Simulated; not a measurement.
# BaTiO3, B3LYP: a self-consistent calculation at fixed positions

Program: an electronic-structure code (development build), plane waves with its own PAW datasets. The cell matches entry 9014179 of the Crystallography Open Database, at 1.002 times its volume per atom.

## Input

Lengths are in Å, energies in eV and positions fractional. Keys for the starting density, mixing and convergence are left out.

```yaml
crystal:
  lattice:
    - [4.0086213, 0.0, 0.0]
    - [0.01077785, 4.00861129, 0.0]
    - [0.01077785, 0.01074783, 4.00859127]
  atoms:
    - { symbol: Ba, position: [0.0, 0.0, 0.0], spin: 0.0 }
    - { symbol: Ti, position: [0.4864, 0.4864, 0.4864], spin: 1.0 }
    - { symbol: O, position: [0.5093, 0.5093, 0.0181], spin: 0.0 }
    - { symbol: O, position: [0.0181, 0.5093, 0.5093], spin: 0.0 }
    - { symbol: O, position: [0.5093, 0.0181, 0.5093], spin: 0.0 }
kpoints:
  mp_grid: { grid: [3, 3, 3], shift: [0, 0, 0] }
magnetization:
  spin_polarized: true
scf:
  occupations: { method: fermi_dirac }
hamiltonian:
  pseudopotentials: { kind: paw }
  xc: b3lyp
basis:
  ecutwfc: 420
```

## Result

The hybrid ran on the mesh above. Its free energy and density were then corrected to a 5×5×5 mesh, by adding the change that a BLYP run showed between the two meshes.

- Free energy: -10187.4659 eV per cell, -2037.4932 eV per atom (its zero depends on the PAW datasets)
- Valence electrons: 40
- k-points at the start of the run: 6
- Spin: collinear, with every site's spin moment under 0.01 μB

Electrons near each atom are the smooth valence density's integral over a sphere (radii in Å: Ba 1.40, Ti 1.40, O 0.95). The spheres may overlap, only waves up to 11 Å⁻¹ are summed, and the values aren't ionic charges.

| Atom | Electrons |
|---|---|
| Ba 1 | 7.44 |
| Ti 2 | 11.81 |
| O 3 | 5.77 |
| O 4 | 5.77 |
| O 5 | 5.77 |

Long-wave Fourier components of the smooth valence density, as its integral over the cell times exp(-iG·r), in electrons:

| h k l | d, Å | Re | Im |
|---|---|---|---|
| 0 1 0 | 4.009 | -8.50 | -0.74 |
| 1 0 0 | 4.009 | -8.50 | -0.74 |
| 0 0 1 | 4.009 | -8.50 | -0.74 |
| 1 1 0 | 2.838 | 5.50 | 2.20 |
| 0 1 1 | 2.838 | 5.50 | 2.20 |
| 1 0 1 | 2.838 | 5.50 | 2.20 |
| 1 0 -1 | 2.831 | 5.47 | 0.00 |
| 0 1 -1 | 2.831 | 5.47 | 0.00 |
| 1 -1 0 | 2.831 | 5.47 | 0.00 |
| 1 1 1 | 2.321 | 7.12 | -4.03 |
| 1 1 -1 | 2.312 | 7.17 | -1.35 |
| 1 -1 1 | 2.312 | 7.17 | -1.35 |
| 1 -1 -1 | 2.312 | 7.17 | 1.35 |
| 0 2 0 | 2.004 | 14.7 | -0.63 |

This state isn't known to be the ground state. A hybrid can settle in a wrong state on a partly filled d or f shell, so these values are doubtful.
